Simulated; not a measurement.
# TlPd, HSE06: a self-consistent calculation at fixed positions

Program: an electronic-structure code (development build), plane waves with its own PAW datasets. The cell is a known structure type with other elements put in, then strained and with its atoms displaced. It was generated, and needn't be a real material.

## Input

Lengths are in Å, energies in eV and positions fractional. Keys for the starting density, mixing and convergence are left out.

```yaml
crystal:
  lattice:
    - [3.09725, 0.072396, -0.003665]
    - [0.072396, 3.163335, 0.00429]
    - [-0.004395, 0.005145, 3.746572]
  atoms:
    - { symbol: Tl, position: [0.021364, 0.007222, 0.018353], spin: 0.0 }
    - { symbol: Pd, position: [0.472838, 0.501878, 0.510422], spin: 1.0 }
kpoints:
  mp_grid: { grid: [4, 3, 3], shift: [0, 0, 0] }
magnetization:
  spin_polarized: true
scf:
  occupations: { method: fermi_dirac }
hamiltonian:
  pseudopotentials: { kind: paw }
  xc: hse06
basis:
  ecutwfc: 420
```

## Result

The hybrid ran on the mesh above. Its free energy and density were then corrected to a 6×6×5 mesh, by adding the change that a PBE run showed between the two meshes.

- Free energy: -18423.3866 eV per cell, -9211.6933 eV per atom (its zero depends on the PAW datasets)
- Valence electrons: 31
- k-points at the start of the run: 19
- Spin: collinear, with every site's spin moment under 0.01 μB

Electrons near each atom are the smooth valence density's integral over a sphere (radii in Å: Tl 1.40, Pd 1.40). The spheres may overlap, only waves up to 11 Å⁻¹ are summed, and the values aren't ionic charges.

| Atom | Electrons |
|---|---|
| Tl 1 | 11.40 |
| Pd 2 | 17.34 |

Long-wave Fourier components of the smooth valence density, as its integral over the cell times exp(-iG·r), in electrons:

| h k l | d, Å | Re | Im |
|---|---|---|---|
| 0 0 1 | 3.747 | -5.15 | -0.09 |
| 0 1 0 | 3.161 | -4.90 | -0.19 |
| 1 0 0 | 3.095 | -4.75 | -3.01 |
| 0 1 1 | 2.419 | 14.7 | -1.57 |
| 0 1 -1 | 2.413 | 14.7 | 0.87 |
| 1 0 -1 | 2.389 | 14.3 | 2.11 |
| 1 0 1 | 2.383 | 14.3 | -0.28 |
| 1 1 0 | 2.264 | 13.4 | 0.56 |
| 1 -1 0 | 2.162 | 12.6 | 1.12 |
| 1 1 1 | 1.938 | -3.62 | -1.71 |
| 1 1 -1 | 1.938 | -3.32 | -1.81 |
| 1 -1 -1 | 1.875 | -3.15 | -1.56 |
| 0 0 2 | 1.873 | 9.91 | -1.64 |
| 1 -1 1 | 1.870 | -3.36 | -1.46 |

This state isn't known to be the ground state.
